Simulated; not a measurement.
# CoNaRb2F6, PBE +U: a self-consistent calculation at fixed positions

Program: an electronic-structure code (development build), plane waves with its own PAW datasets. The cell is a known structure type with other elements put in, at an estimated volume. It was generated, and needn't be a real material.

## Input

Lengths are in Å, energies in eV and positions fractional. Keys for the starting density, mixing and convergence are left out.

```yaml
crystal:
  lattice:
    - [0.0, 4.18689647, 4.18689647]
    - [4.18689647, 0.0, 4.18689647]
    - [4.18689647, 4.18689647, 0.0]
  symmetry: { detect: false, time_reversal: true }
  atoms:
    - { symbol: Co, position: [0.0, 0.0, 0.0], spin: 4.0 }
    - { symbol: Na, position: [0.5, 0.5, 0.5] }
    - { symbol: Rb, position: [0.25, 0.25, 0.25] }
    - { symbol: Rb, position: [0.75, 0.75, 0.75] }
    - { symbol: F, position: [0.775860655, 0.224139345, 0.224139345] }
    - { symbol: F, position: [0.224139345, 0.775860655, 0.775860655] }
    - { symbol: F, position: [0.224139345, 0.775860655, 0.224139345] }
    - { symbol: F, position: [0.775860655, 0.224139345, 0.775860655] }
    - { symbol: F, position: [0.224139345, 0.224139345, 0.775860655] }
    - { symbol: F, position: [0.775860655, 0.775860655, 0.224139345] }
kpoints:
  mp_grid: { grid: [4, 4, 4], shift: [0.0, 0.0, 0.0] }
magnetization:
  spin_polarized: true
scf:
  occupations: { method: fermi_dirac }
hamiltonian:
  pseudopotentials: { kind: paw }
  xc: pbe
  hubbard:
    projectors: all-electron-ortho-atomic
    sites: [{ species: Co, l: d, u_eff: 6.85 }]
basis:
  ecutwfc: 420
```

## Result

- Free energy: -18002.8008 eV per cell, -1800.2801 eV per atom (its zero depends on the PAW datasets)
- Energy extrapolated to zero smearing: -18002.8008 eV per cell
- Valence electrons: 86
- k-points at the start of the run: 36
- Spin: collinear
- Total spin moment of the cell: about 4.0 μB

Electrons near each atom are the smooth valence density's integral over a sphere (radii in Å: Co 1.39, Na 1.40, Rb 1.40, F 0.96). The spheres may overlap, only waves up to 11 Å⁻¹ are summed, and the values aren't ionic charges. The spin moments are the program's own, from other spheres that don't overlap.

| Atom | Electrons | Spin moment, μB |
|---|---|---|
| Co 1 | 17.53 | 3.14 |
| Na 2 | 8.40 | 0.01 |
| Rb 3 | 7.45 | 0.00 |
| Rb 4 | 7.45 | 0.00 |
| F 5 | 6.74 | 0.10 |
| F 6 | 6.74 | 0.10 |
| F 7 | 6.74 | 0.08 |
| F 8 | 6.74 | 0.08 |
| F 9 | 6.74 | 0.10 |
| F 10 | 6.74 | 0.10 |

Eigenvalues of the Hubbard occupation matrices (spin up; spin down):

- Co 1 3d: 0.99 0.99 1.00 1.00 1.00; 0.09 0.09 0.24 0.28 1.00

Long-wave Fourier components of the smooth valence density, as its integral over the cell times exp(-iG·r), in electrons:

| h k l | d, Å | Re | Im |
|---|---|---|---|
| 0 0 1 | 4.835 | 13.0 | 0.00 |
| 0 1 0 | 4.835 | 13.0 | 0.00 |
| 1 0 0 | 4.835 | 13.0 | 0.00 |
| 1 1 1 | 4.835 | 13.0 | 0.00 |
| 0 1 1 | 4.187 | 22.9 | 0.00 |
| 1 0 1 | 4.187 | 22.8 | 0.00 |
| 1 1 0 | 4.187 | 22.9 | 0.00 |
| 0 1 -1 | 2.961 | 17.1 | 0.00 |
| 1 0 -1 | 2.961 | 17.2 | 0.00 |
| 1 1 2 | 2.961 | 17.1 | 0.00 |
| 1 2 1 | 2.961 | 17.1 | 0.00 |
| 1 -1 0 | 2.961 | 17.1 | 0.00 |
| 2 1 1 | 2.961 | 17.1 | 0.00 |
| 0 1 2 | 2.525 | 3.56 | 0.00 |

This state isn't known to be the ground state.
